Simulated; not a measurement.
# Co2O6BaPr, PBE: a self-consistent calculation at fixed positions

Program: an electronic-structure code (development build), plane waves with its own PAW datasets. The cell is disordered. It was generated, and needn't be a real material.

## Input

Lengths are in Å, energies in eV and positions fractional. Keys for the starting density, mixing and convergence are left out.

```yaml
crystal:
  lattice:
    - [5.353856, 0.787845, 0.483542]
    - [-0.201764, 4.137897, -0.317643]
    - [0.134327, -0.185286, 5.271416]
  atoms:
    - { symbol: Co, position: [0.150213, 0.20346, 0.83557] }
    - { symbol: Co, position: [0.037489, 0.736216, 0.997312] }
    - { symbol: O, position: [0.455423, 0.999742, 0.634996] }
    - { symbol: O, position: [0.706691, 0.104021, 0.730515] }
    - { symbol: O, position: [0.116143, 0.142283, 0.198353] }
    - { symbol: O, position: [0.360093, 0.798966, 0.842207] }
    - { symbol: Ba, position: [0.574982, 0.049782, 0.190056] }
    - { symbol: Pr, position: [0.153553, 0.638165, 0.474153] }
    - { symbol: O, position: [0.922472, 0.159266, 0.450039] }
    - { symbol: O, position: [0.469429, 0.500264, 0.954093] }
kpoints:
  mp_grid: { grid: [4, 5, 4], shift: [0.5, 0.5, 0.0] }
magnetization:
  spin_polarized: false
scf:
  occupations: { method: fermi_dirac }
  lower_state_search: "off"
hamiltonian:
  pseudopotentials: { kind: paw }
  xc: pbe
basis:
  ecutwfc: 420
```

## Result

- Free energy: -26524.7000 eV per cell, -2652.4700 eV per atom (its zero depends on the PAW datasets)
- Energy extrapolated to zero smearing: -26524.4522 eV per cell
- Valence electrons: 93
- k-points at the start of the run: 40
- Spin: not polarised

Electrons near each atom are the smooth valence density's integral over a sphere (radii in Å: Co 1.39, O 0.95, Ba 1.40, Pr 1.40). The spheres may overlap, only waves up to 11 Å⁻¹ are summed, and the values aren't ionic charges.

| Atom | Electrons |
|---|---|
| Co 1 | 17.35 |
| Co 2 | 17.22 |
| O 3 | 5.77 |
| O 4 | 5.51 |
| O 5 | 5.73 |
| O 6 | 5.86 |
| Ba 7 | 7.70 |
| Pr 8 | 10.66 |
| O 9 | 5.61 |
| O 10 | 5.63 |

Long-wave Fourier components of the smooth valence density, as its integral over the cell times exp(-iG·r), in electrons:

| h k l | d, Å | Re | Im |
|---|---|---|---|
| 1 0 0 | 5.372 | 16.7 | -23.2 |
| 0 0 1 | 5.205 | 16.8 | 14.2 |
| 0 1 0 | 4.106 | 14.3 | -1.57 |
| 1 0 1 | 3.985 | 14.0 | -10.6 |
| 1 0 -1 | 3.532 | -1.78 | -5.17 |
| 1 1 0 | 3.438 | 0.76 | 5.33 |
| 0 1 -1 | 3.437 | -7.12 | 3.17 |
| 1 -1 0 | 3.111 | -4.31 | 2.27 |
| 0 1 1 | 3.046 | 2.04 | 10.4 |
| 1 1 -1 | 2.904 | -6.27 | 6.52 |
| 1 -1 1 | 2.886 | 8.30 | -10.4 |
| 1 1 1 | 2.834 | 6.08 | -0.90 |
| 2 0 0 | 2.686 | 12.4 | -18.7 |
| 0 0 2 | 2.602 | 5.99 | 11.1 |

This state isn't known to be the ground state.
